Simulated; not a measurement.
# Mn3AlN, r2SCAN0: a self-consistent calculation at fixed positions

Program: an electronic-structure code (development build), plane waves with its own PAW datasets. The cell is a crystal's, with a point defect. It was generated, and needn't be a real material.

## Input

Lengths are in Å, energies in eV and positions fractional. Keys for the starting density, mixing and convergence are left out.

```yaml
crystal:
  lattice:
    - [3.931259, -0.015422, 0.106003]
    - [-0.015422, 4.013847, -0.025318]
    - [0.106003, -0.025318, 3.77847]
  atoms:
    - { symbol: Mn, position: [0.985628, 0.487456, 0.508094], spin: 4.5 }
    - { symbol: Mn, position: [0.502861, 0.001565, 0.5059], spin: 4.5 }
    - { symbol: Al, position: [0.502588, 0.486731, 0.995462] }
    - { symbol: Mn, position: [0.003094, 0.999275, 0.998684], spin: 4.5 }
    - { symbol: "N", position: [0.491013, 0.491557, 0.506313] }
kpoints:
  mp_grid: { grid: [5, 5, 5], shift: [0, 0, 0] }
magnetization:
  spin_polarized: true
scf:
  occupations: { method: fermi_dirac }
hamiltonian:
  pseudopotentials: { kind: paw }
  xc: r2scan0
basis:
  ecutwfc: 500
```

## Result

- Free energy: -12633.0560 eV per cell, -2526.6112 eV per atom (its zero depends on the PAW datasets)
- Energy extrapolated to zero smearing: -12633.0529 eV per cell
- Valence electrons: 53
- k-points at the start of the run: 63
- Spin: collinear
- Total spin moment of the cell: about 3.1 μB

Electrons near each atom are the smooth valence density's integral over a sphere (radii in Å: Mn 1.40, Al 1.40, N 1.02). The spheres may overlap, only waves up to 11 Å⁻¹ are summed, and the values aren't ionic charges. The spin moments are the program's own, from other spheres that don't overlap.

| Atom | Electrons | Spin moment, μB |
|---|---|---|
| Mn 1 | 14.87 | 3.40 |
| Mn 2 | 14.78 | 3.43 |
| Al 3 | 3.04 | 0.01 |
| Mn 4 | 14.34 | -4.29 |
| N 5 | 5.29 | -0.07 |

Long-wave Fourier components of the smooth valence density, as its integral over the cell times exp(-iG·r), in electrons:

| h k l | d, Å | Re | Im |
|---|---|---|---|
| 0 1 0 | 4.013 | 6.80 | -1.34 |
| 1 0 0 | 3.927 | 6.69 | 0.86 |
| 0 0 1 | 3.774 | -14.5 | 1.32 |
| 1 -1 0 | 2.817 | -6.46 | -0.31 |
| 1 0 1 | 2.799 | 12.7 | -1.00 |
| 1 1 0 | 2.797 | -6.32 | -1.17 |
| 0 1 -1 | 2.767 | 12.6 | 1.25 |
| 0 1 1 | 2.732 | 12.6 | 0.85 |
| 1 0 -1 | 2.649 | 12.4 | -1.11 |
| 1 -1 1 | 2.312 | 23.0 | -0.76 |
| 1 1 1 | 2.280 | 22.6 | 0.22 |
| 1 1 -1 | 2.215 | 21.9 | 1.30 |
| 1 -1 -1 | 2.207 | 22.0 | 0.37 |
| 0 2 0 | 2.007 | 24.6 | 1.31 |

This state isn't known to be the ground state.
